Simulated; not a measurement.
# SrCrO3, r2SCAN: a self-consistent calculation at fixed positions

Program: an electronic-structure code (development build), plane waves with its own PAW datasets. The cell is a known structure type with other elements put in, at an estimated volume. It was generated, and needn't be a real material.

## Input

Lengths are in Å, energies in eV and positions fractional. Keys for the starting density, mixing and convergence are left out.

```yaml
crystal:
  lattice:
    - [3.82008323, 0.0, 0.0]
    - [0.0, 3.82008323, 0.0]
    - [0.0, 0.0, 3.82008323]
  atoms:
    - { symbol: Sr, position: [0.0, 0.0, 0.0] }
    - { symbol: Cr, position: [0.5, 0.5, 0.5] }
    - { symbol: O, position: [0.0, 0.5, 0.5] }
    - { symbol: O, position: [0.5, 0.0, 0.5] }
    - { symbol: O, position: [0.5, 0.5, 0.0] }
kpoints:
  mp_grid: { grid: [5, 5, 5], shift: [0.0, 0.0, 0.0] }
magnetization:
  spin_polarized: false
scf:
  occupations: { method: fermi_dirac, width: 0.0138 }
  lower_state_search: "off"
hamiltonian:
  pseudopotentials: { kind: paw }
  xc: r2scan
basis:
  ecutwfc: 500
```

## Result

- Free energy: -8648.4628 eV per cell, -1729.6926 eV per atom (its zero depends on the PAW datasets)
- Energy extrapolated to zero smearing: -8648.4604 eV per cell
- Valence electrons: 42
- k-points at the start of the run: 10
- Spin: not polarised

Electrons near each atom are the smooth valence density's integral over a sphere (radii in Å: Sr 1.40, Cr 1.40, O 0.95). The spheres may overlap, only waves up to 11 Å⁻¹ are summed, and the values aren't ionic charges.

| Atom | Electrons |
|---|---|
| Sr 1 | 8.08 |
| Cr 2 | 14.70 |
| O 3 | 5.75 |
| O 4 | 5.75 |
| O 5 | 5.75 |

Long-wave Fourier components of the smooth valence density, as its integral over the cell times exp(-iG·r), in electrons:

| h k l | d, Å | Re | Im |
|---|---|---|---|
| 0 0 1 | 3.820 | -9.65 | 0.00 |
| 0 1 0 | 3.820 | -9.65 | 0.00 |
| 1 0 0 | 3.820 | -9.65 | 0.00 |
| 0 1 1 | 2.701 | 8.40 | 0.00 |
| 0 1 -1 | 2.701 | 8.40 | 0.00 |
| 1 0 1 | 2.701 | 8.40 | 0.00 |
| 1 0 -1 | 2.701 | 8.40 | 0.00 |
| 1 1 0 | 2.701 | 8.40 | 0.00 |
| 1 -1 0 | 2.701 | 8.40 | 0.00 |
| 1 1 1 | 2.205 | 6.01 | 0.00 |
| 1 1 -1 | 2.205 | 6.01 | 0.00 |
| 1 -1 1 | 2.205 | 6.01 | 0.00 |
| 1 -1 -1 | 2.205 | 6.01 | 0.00 |
| 0 0 2 | 1.910 | 16.7 | 0.00 |

This state isn't known to be the ground state.
